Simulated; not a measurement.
# S8Sm4Mn2K2, a composed functional: a self-consistent calculation at fixed positions

Program: an electronic-structure code (development build), plane waves with its own PAW datasets. The cell is a known structure type with other elements put in, at an estimated volume. It was generated, and needn't be a real material.

## Input

Lengths are in Å, energies in eV and positions fractional. Keys for the starting density, mixing and convergence are left out.

```yaml
crystal:
  lattice:
    - [3.99198469, 0.0, 0.0]
    - [1.99599284, -6.7532619, 0.0]
    - [0.0, 0.0, -13.72390075]
  atoms:
    - { symbol: S, position: [0.26364, 0.47272, 0.38732] }
    - { symbol: S, position: [0.73636, 0.52728, 0.88732] }
    - { symbol: S, position: [0.73636, 0.52728, 0.61268] }
    - { symbol: S, position: [0.26364, 0.47272, 0.11268] }
    - { symbol: Sm, position: [0.3658, 0.2684, 0.93746] }
    - { symbol: Sm, position: [0.6342, 0.7316, 0.43746] }
    - { symbol: Sm, position: [0.6342, 0.7316, 0.06254] }
    - { symbol: Sm, position: [0.3658, 0.2684, 0.56254] }
    - { symbol: S, position: [0.43168, 0.13664, 0.75] }
    - { symbol: S, position: [0.56832, 0.86336, 0.25] }
    - { symbol: S, position: [0.0, 0.0, 0.0] }
    - { symbol: S, position: [0.0, 0.0, 0.5] }
    - { symbol: Mn, position: [0.83785, 0.3243, 0.75] }
    - { symbol: Mn, position: [0.16215, 0.6757, 0.25] }
    - { symbol: K, position: [0.10861, 0.78278, 0.75] }
    - { symbol: K, position: [0.89139, 0.21722, 0.25] }
kpoints:
  mp_grid: { grid: [5, 3, 2], shift: [0.5, 0.0, 0.5] }
magnetization:
  spin_polarized: false
scf:
  occupations: { method: fermi_dirac, width: 0.1136 }
  lower_state_search: standard
hamiltonian:
  pseudopotentials: { kind: paw }
  xc: { exchange: r2scan, correlation: pbesol }
basis:
  ecutwfc: 500
```

## Result

- Free energy: -51260.0418 eV per cell, -3203.7526 eV per atom (its zero depends on the PAW datasets)
- Energy extrapolated to zero smearing: -51259.6029 eV per cell
- Valence electrons: 160
- k-points at the start of the run: 8
- Spin: not polarised

Electrons near each atom are the smooth valence density's integral over a sphere (radii in Å: S 1.32, Sm 1.40, Mn 1.40, K 1.40). The spheres may overlap, only waves up to 11 Å⁻¹ are summed, and the values aren't ionic charges.

| Atom | Electrons |
|---|---|
| S 1 | 5.52 |
| S 2 | 5.52 |
| S 3 | 5.52 |
| S 4 | 5.52 |
| Sm 5 | 13.72 |
| Sm 6 | 13.72 |
| Sm 7 | 13.72 |
| Sm 8 | 13.72 |
| S 9 | 5.53 |
| S 10 | 5.53 |
| S 11 | 5.43 |
| S 12 | 5.43 |
| Mn 13 | 14.56 |
| Mn 14 | 14.56 |
| K 15 | 7.85 |
| K 16 | 7.85 |

Long-wave Fourier components of the smooth valence density, as its integral over the cell times exp(-iG·r), in electrons:

| h k l | d, Å | Re | Im |
|---|---|---|---|
| 0 0 2 | 6.862 | -0.78 | 0.00 |
| 0 1 0 | 6.753 | -18.8 | 0.00 |
| 0 1 1 | 6.059 | 34.9 | 0.00 |
| 0 1 -1 | 6.059 | -34.9 | 0.00 |
| 0 1 2 | 4.813 | 5.20 | 0.00 |
| 0 1 -2 | 4.813 | 5.20 | 0.00 |
| 1 0 0 | 3.828 | -6.70 | 0.00 |
| 1 1 0 | 3.828 | -6.70 | 0.00 |
| 0 1 3 | 3.788 | 21.8 | 0.00 |
| 0 1 -3 | 3.788 | -21.8 | 0.00 |
| 1 0 1 | 3.688 | -6.75 | 0.00 |
| 1 0 -1 | 3.688 | 6.75 | 0.00 |
| 1 1 1 | 3.688 | 6.75 | 0.00 |
| 1 1 -1 | 3.688 | -6.75 | 0.00 |

This state isn't known to be the ground state.
